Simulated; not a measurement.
# ZrS2, r2SCAN: a self-consistent calculation at fixed positions

Program: an electronic-structure code (development build), plane waves with its own PAW datasets. The cell is a slab in vacuum. It was generated, and needn't be a real material.

## Input

Lengths are in Å, energies in eV and positions fractional. Keys for the starting density, mixing and convergence are left out.

```yaml
crystal:
  lattice:
    - [5.854568, 0.0, 0.0]
    - [-0.033376, 3.670876, 0.0]
    - [0.0, 0.0, 15.173153]
  atoms:
    - { symbol: Zr, position: [0.019085, 0.37215, 0.16172] }
    - { symbol: S, position: [0.277283, 0.411383, 0.043121] }
    - { symbol: S, position: [0.719134, 0.921719, 0.104996] }
kpoints:
  mp_grid: { grid: [3, 5, 1], shift: [0.0, 0.5, 0.0] }
magnetization:
  spin_polarized: false
scf:
  occupations: { method: fermi_dirac }
  lower_state_search: "off"
hamiltonian:
  pseudopotentials: { kind: paw }
  xc: r2scan
basis:
  ecutwfc: 500
```

## Result

- Free energy: -6006.8350 eV per cell, -2002.2783 eV per atom (its zero depends on the PAW datasets)
- Energy extrapolated to zero smearing: -6006.8153 eV per cell
- Valence electrons: 24
- k-points at the start of the run: 8
- Spin: not polarised

Electrons near each atom are the smooth valence density's integral over a sphere (radii in Å: Zr 1.40, S 1.32). The spheres may overlap, only waves up to 11 Å⁻¹ are summed, and the values aren't ionic charges.

| Atom | Electrons |
|---|---|
| Zr 1 | 9.93 |
| S 2 | 5.16 |
| S 3 | 5.12 |

Long-wave Fourier components of the smooth valence density, as its integral over the cell times exp(-iG·r), in electrons:

| h k l | d, Å | Re | Im |
|---|---|---|---|
| 0 0 1 | 15.173 | 16.5 | -14.8 |
| 0 0 2 | 7.587 | 1.48 | -17.3 |
| 1 0 0 | 5.854 | 7.55 | -1.03 |
| 1 0 1 | 5.462 | 4.23 | -8.29 |
| 1 0 -1 | 5.462 | 2.59 | 5.39 |
| 0 0 3 | 5.058 | -7.69 | -8.52 |
| 1 0 2 | 4.635 | -3.35 | -8.73 |
| 1 0 -2 | 4.635 | -5.25 | 4.04 |
| 1 0 3 | 3.827 | -7.10 | -2.88 |
| 1 0 -3 | 3.827 | -7.66 | -3.20 |
| 0 0 4 | 3.793 | -6.28 | 1.04 |
| 0 1 0 | 3.671 | -4.75 | -5.26 |
| 0 1 1 | 3.568 | -6.66 | -0.14 |
| 0 1 -1 | 3.568 | 0.73 | -6.10 |

This state isn't known to be the ground state.
